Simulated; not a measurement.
# Na2Mn2F8Rb2PbCl6, r2SCAN: a self-consistent calculation at fixed positions

Program: an electronic-structure code (development build), plane waves with its own PAW datasets. The cell is a stack of two films. It was generated, and needn't be a real material.

## Input

Lengths are in Å, energies in eV and positions fractional. Keys for the starting density, mixing and convergence are left out.

```yaml
crystal:
  lattice:
    - [7.199048, 0.019919, 0.026236]
    - [0.867649, -7.129707, 0.023613]
    - [0.031635, -0.024935, 8.623454]
  atoms:
    - { symbol: Na, position: [0.703129, 0.574776, 0.271718] }
    - { symbol: Na, position: [0.6971, 0.047556, 0.282755] }
    - { symbol: Mn, position: [0.210676, 0.078199, 0.287227] }
    - { symbol: Mn, position: [0.216719, 0.563081, 0.29363] }
    - { symbol: F, position: [0.804393, 0.993998, 0.046357] }
    - { symbol: F, position: [0.092753, 0.174373, 0.078205] }
    - { symbol: F, position: [0.245, 0.82276, 0.216455] }
    - { symbol: F, position: [0.006353, 0.622338, 0.190136] }
    - { symbol: F, position: [0.427973, 0.077657, 0.225526] }
    - { symbol: F, position: [0.761889, 0.312448, 0.128471] }
    - { symbol: F, position: [0.635135, 0.697443, 0.016508] }
    - { symbol: F, position: [0.307937, 0.514369, 0.088852] }
    - { symbol: Rb, position: [0.766565, 0.306804, 0.778381] }
    - { symbol: Rb, position: [0.238406, 0.824141, 0.795475] }
    - { symbol: Pb, position: [0.77065, 0.810011, 0.503435] }
    - { symbol: Cl, position: [0.988543, 0.023321, 0.501072] }
    - { symbol: Cl, position: [0.741602, 0.81376, 0.780256] }
    - { symbol: Cl, position: [0.496265, 0.554427, 0.50941] }
    - { symbol: Cl, position: [0.272916, 0.318082, 0.814397] }
    - { symbol: Cl, position: [0.545547, 0.065094, 0.493723] }
    - { symbol: Cl, position: [0.972333, 0.558179, 0.497058] }
kpoints:
  mp_grid: { grid: [3, 3, 2], shift: [0.0, 0.5, 0.0] }
magnetization:
  spin_polarized: false
scf:
  occupations: { method: fermi_dirac }
  lower_state_search: "off"
hamiltonian:
  pseudopotentials: { kind: paw }
  xc: r2scan
basis:
  ecutwfc: 500
```

## Result

- Free energy: -42241.0544 eV per cell, -2011.4788 eV per atom (its zero depends on the PAW datasets)
- Energy extrapolated to zero smearing: -42240.7035 eV per cell
- Valence electrons: 178
- k-points at the start of the run: 10
- Spin: not polarised

Electrons near each atom are the smooth valence density's integral over a sphere (radii in Å: Na 1.40, Mn 1.40, F 0.96, Rb 1.40, Pb 1.40, Cl 1.28). The spheres may overlap, only waves up to 11 Å⁻¹ are summed, and the values aren't ionic charges.

| Atom | Electrons |
|---|---|
| Na 1 | 8.43 |
| Na 2 | 8.98 |
| Mn 3 | 15.12 |
| Mn 4 | 14.76 |
| F 5 | 6.54 |
| F 6 | 6.55 |
| F 7 | 6.70 |
| F 8 | 6.72 |
| F 9 | 6.82 |
| F 10 | 6.60 |
| F 11 | 6.57 |
| F 12 | 6.62 |
| Rb 13 | 7.43 |
| Rb 14 | 7.42 |
| Pb 15 | 12.56 |
| Cl 16 | 6.36 |
| Cl 17 | 6.22 |
| Cl 18 | 6.20 |
| Cl 19 | 6.06 |
| Cl 20 | 6.42 |
| Cl 21 | 6.44 |

Long-wave Fourier components of the smooth valence density, as its integral over the cell times exp(-iG·r), in electrons:

| h k l | d, Å | Re | Im |
|---|---|---|---|
| 0 0 1 | 8.623 | -5.31 | -50.1 |
| 1 0 0 | 7.149 | 5.14 | 2.65 |
| 0 1 0 | 7.132 | 7.51 | 14.5 |
| 1 0 1 | 5.521 | -17.1 | -10.1 |
| 0 1 1 | 5.511 | -4.27 | -13.4 |
| 1 0 -1 | 5.486 | 17.7 | -3.42 |
| 0 1 -1 | 5.480 | -5.89 | -9.95 |
| 1 1 0 | 5.376 | -7.07 | 6.88 |
| 1 -1 0 | 4.775 | 6.30 | 6.29 |
| 1 1 1 | 4.581 | 12.9 | -5.71 |
| 1 1 -1 | 4.543 | 9.31 | -12.7 |
| 0 0 2 | 4.312 | -22.6 | -4.08 |
| 1 -1 1 | 4.178 | -7.11 | 18.4 |
| 1 -1 -1 | 4.176 | 2.13 | -2.16 |

This state isn't known to be the ground state.
